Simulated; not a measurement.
# As6Ca3Zn6, r2SCAN: a self-consistent calculation at fixed positions

Program: an electronic-structure code (development build), plane waves with its own PAW datasets. The cell is a slab in vacuum. It was generated, and needn't be a real material.

## Input

Lengths are in Å, energies in eV and positions fractional. Keys for the starting density, mixing and convergence are left out.

```yaml
crystal:
  lattice:
    - [4.160403, 0.0, 0.0]
    - [-2.073712, -7.890504, 0.0]
    - [0.0, 0.0, 25.99012317]
  atoms:
    - { symbol: As, position: [0.7405, 0.243479, 0.32704732] }
    - { symbol: As, position: [0.118101, 0.046122, 0.45276824] }
    - { symbol: As, position: [0.496694, 0.804715, 0.56614212] }
    - { symbol: As, position: [0.433635, 0.692291, 0.35818228] }
    - { symbol: As, position: [0.823606, 0.500322, 0.47862756] }
    - { symbol: As, position: [0.234313, 0.275977, 0.5905222] }
    - { symbol: Ca, position: [0.035655, 0.963867, 0.33735956] }
    - { symbol: Ca, position: [0.432867, 0.750852, 0.45504708] }
    - { symbol: Ca, position: [0.917639, 0.565636, 0.58197739] }
    - { symbol: Zn, position: [0.811817, 0.524836, 0.3750745] }
    - { symbol: Zn, position: [0.240301, 0.327865, 0.50690315] }
    - { symbol: Zn, position: [0.684077, 0.121919, 0.6217213] }
    - { symbol: Zn, position: [0.686577, 0.183456, 0.42351148] }
    - { symbol: Zn, position: [0.085289, 0.970727, 0.54886176] }
    - { symbol: Zn, position: [0.528788, 0.766371, 0.67295269] }
kpoints:
  mp_grid: { grid: [5, 3, 1], shift: [0.5, 0.5, 0.0] }
magnetization:
  spin_polarized: false
scf:
  occupations: { method: gaussian, width: 0.1701 }
  lower_state_search: "off"
hamiltonian:
  pseudopotentials: { kind: paw }
  xc: r2scan
efield:
  axis: 3
  dipole_correction: true
  amplitude: -0.026
basis:
  ecutwfc: 500
```

## Result

- Free energy: -54611.3335 eV per cell, -3640.7556 eV per atom (its zero depends on the PAW datasets)
- Energy extrapolated to zero smearing: -54611.2862 eV per cell
- Valence electrons: 192
- k-points at the start of the run: 8
- Spin: not polarised

Electrons near each atom are the smooth valence density's integral over a sphere (radii in Å: As 1.40, Ca 1.40, Zn 1.40). The spheres may overlap, only waves up to 11 Å⁻¹ are summed, and the values aren't ionic charges.

| Atom | Electrons |
|---|---|
| As 1 | 13.92 |
| As 2 | 14.25 |
| As 3 | 14.24 |
| As 4 | 14.20 |
| As 5 | 14.22 |
| As 6 | 14.31 |
| Ca 7 | 8.37 |
| Ca 8 | 8.56 |
| Ca 9 | 8.50 |
| Zn 10 | 11.24 |
| Zn 11 | 11.44 |
| Zn 12 | 11.02 |
| Zn 13 | 11.27 |
| Zn 14 | 11.28 |
| Zn 15 | 10.89 |

Long-wave Fourier components of the smooth valence density, as its integral over the cell times exp(-iG·r), in electrons:

| h k l | d, Å | Re | Im |
|---|---|---|---|
| 0 0 1 | 25.990 | -151 | -14.4 |
| 0 0 2 | 12.995 | 61.4 | 12.1 |
| 0 0 3 | 8.663 | 12.1 | 6.02 |
| 0 1 0 | 7.891 | 6.29 | -4.05 |
| 0 1 1 | 7.550 | -10.8 | 11.4 |
| 0 1 -1 | 7.550 | 3.35 | -1.04 |
| 0 1 2 | 6.745 | 1.90 | -16.9 |
| 0 1 -2 | 6.745 | -4.20 | 2.47 |
| 0 0 4 | 6.497 | -30.9 | -22.0 |
| 0 1 3 | 5.834 | 10.1 | 15.0 |
| 0 1 -3 | 5.834 | -2.82 | -0.82 |
| 0 0 5 | 5.198 | 10.3 | 18.9 |
| 0 1 4 | 5.016 | -8.41 | -3.69 |
| 0 1 -4 | 5.016 | 2.08 | -2.37 |

This state isn't known to be the ground state.
